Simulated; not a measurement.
# Be2P, a composed functional: a self-consistent calculation at fixed positions

Program: an electronic-structure code (development build), plane waves with its own PAW datasets. The cell is a known structure type with other elements put in, then strained and with its atoms displaced. It was generated, and needn't be a real material.

## Input

Lengths are in Å, energies in eV and positions fractional. Keys for the starting density, mixing and convergence are left out.

```yaml
crystal:
  lattice:
    - [-0.007799, 2.483887, 2.427251]
    - [2.340663, 0.001186, 2.418266]
    - [2.435572, 2.569811, -0.093723]
  atoms:
    - { symbol: Be, position: [0.257245, 0.249803, 0.234255] }
    - { symbol: Be, position: [0.737461, 0.726079, 0.803583] }
    - { symbol: P, position: [0.048049, 0.007445, 0.005707] }
kpoints:
  mp_grid: { grid: [6, 6, 6], shift: [0.5, 0.5, 0.5] }
magnetization:
  spin_polarized: false
scf:
  occupations: { method: fermi_dirac }
  lower_state_search: "off"
hamiltonian:
  pseudopotentials: { kind: paw }
  xc: { exchange: r2scan, correlation: pbesol }
basis:
  ecutwfc: 500
```

## Result

- Free energy: -948.0358 eV per cell, -316.0119 eV per atom (its zero depends on the PAW datasets)
- Energy extrapolated to zero smearing: -948.0145 eV per cell
- Valence electrons: 9
- k-points at the start of the run: 108
- Spin: not polarised

Electrons near each atom are the smooth valence density's integral over a sphere (radii in Å: Be 1.31, P 1.39). The spheres may overlap, only waves up to 11 Å⁻¹ are summed, and the values aren't ionic charges.

| Atom | Electrons |
|---|---|
| Be 1 | 2.70 |
| Be 2 | 2.72 |
| P 3 | 5.45 |

Long-wave Fourier components of the smooth valence density, as its integral over the cell times exp(-iG·r), in electrons:

| h k l | d, Å | Re | Im |
|---|---|---|---|
| 0 0 1 | 2.947 | 2.07 | -0.09 |
| 1 0 0 | 2.816 | 1.44 | -0.52 |
| 1 1 1 | 2.802 | 1.36 | -0.65 |
| 0 1 0 | 2.797 | 1.52 | -0.10 |
| 1 0 1 | 2.524 | 0.38 | -0.37 |
| 1 1 0 | 2.467 | 0.39 | -0.52 |
| 0 1 1 | 2.389 | 0.45 | -0.07 |
| 0 1 -1 | 1.794 | 0.04 | 0.00 |
| 1 1 2 | 1.766 | -0.05 | 0.02 |
| 1 0 -1 | 1.753 | -0.10 | 0.02 |
| 2 1 1 | 1.736 | -0.11 | 0.03 |
| 1 -1 0 | 1.706 | -0.20 | 0.03 |
| 1 2 1 | 1.682 | -0.30 | 0.07 |
| 1 0 2 | 1.546 | -0.22 | 0.01 |

This state isn't known to be the ground state.
